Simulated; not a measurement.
# Cu2Sc2O4, r2SCAN: a self-consistent calculation at fixed positions

Program: an electronic-structure code (development build), plane waves with its own PAW datasets. The cell is strained, with displaced atoms. It was generated, and needn't be a real material.

## Input

Lengths are in Å, energies in eV and positions fractional. Keys for the starting density, mixing and convergence are left out.

```yaml
crystal:
  lattice:
    - [1.786844, 2.667318, 0.041771]
    - [-1.681278, 2.60637, -0.018118]
    - [0.212242, 0.048395, 11.398763]
  atoms:
    - { symbol: Cu, position: [0.33161, 0.343176, 0.256385] }
    - { symbol: Cu, position: [0.654469, 0.625431, 0.752055] }
    - { symbol: Sc, position: [0.013078, 0.99053, 0.999627] }
    - { symbol: Sc, position: [0.966414, 0.00189, 0.496912] }
    - { symbol: O, position: [0.329419, 0.337272, 0.092591] }
    - { symbol: O, position: [0.643699, 0.74225, 0.586392] }
    - { symbol: O, position: [0.406496, 0.30381, 0.420523] }
    - { symbol: O, position: [0.716887, 0.631408, 0.916751] }
kpoints:
  mp_grid: { grid: [6, 6, 2], shift: [0.5, 0.0, 0.0] }
magnetization:
  spin_polarized: false
scf:
  occupations: { method: fermi_dirac }
hamiltonian:
  pseudopotentials: { kind: paw }
  xc: r2scan
basis:
  ecutwfc: 500
```

## Result

- Free energy: -19827.0271 eV per cell, -2478.3784 eV per atom (its zero depends on the PAW datasets)
- Energy extrapolated to zero smearing: -19827.0271 eV per cell
- Valence electrons: 84
- k-points at the start of the run: 36
- Spin: not polarised

Electrons near each atom are the smooth valence density's integral over a sphere (radii in Å: Cu 1.40, Sc 1.40, O 0.95). The spheres may overlap, only waves up to 11 Å⁻¹ are summed, and the values aren't ionic charges.

| Atom | Electrons |
|---|---|
| Cu 1 | 18.78 |
| Cu 2 | 18.66 |
| Sc 3 | 10.00 |
| Sc 4 | 10.39 |
| O 5 | 5.77 |
| O 6 | 5.80 |
| O 7 | 5.82 |
| O 8 | 5.80 |

Long-wave Fourier components of the smooth valence density, as its integral over the cell times exp(-iG·r), in electrons:

| h k l | d, Å | Re | Im |
|---|---|---|---|
| 0 0 1 | 11.393 | -0.71 | -0.24 |
| 0 0 2 | 5.697 | -6.04 | 1.65 |
| 0 0 3 | 3.798 | 0.33 | -0.41 |
| 1 0 0 | 2.946 | -12.6 | 1.63 |
| 1 0 1 | 2.877 | -28.1 | -1.52 |
| 0 0 4 | 2.848 | 31.0 | -1.52 |
| 0 1 0 | 2.847 | -12.8 | -1.75 |
| 1 0 -1 | 2.829 | 34.4 | -1.31 |
| 0 1 -1 | 2.778 | 26.5 | 2.47 |
| 0 1 1 | 2.746 | -32.0 | -1.31 |
| 1 0 2 | 2.655 | 19.8 | 2.12 |
| 1 1 0 | 2.635 | -6.32 | 1.24 |
| 1 0 -2 | 2.581 | 22.3 | 2.20 |
| 0 1 -2 | 2.572 | 23.1 | 3.84 |

This state isn't known to be the ground state.
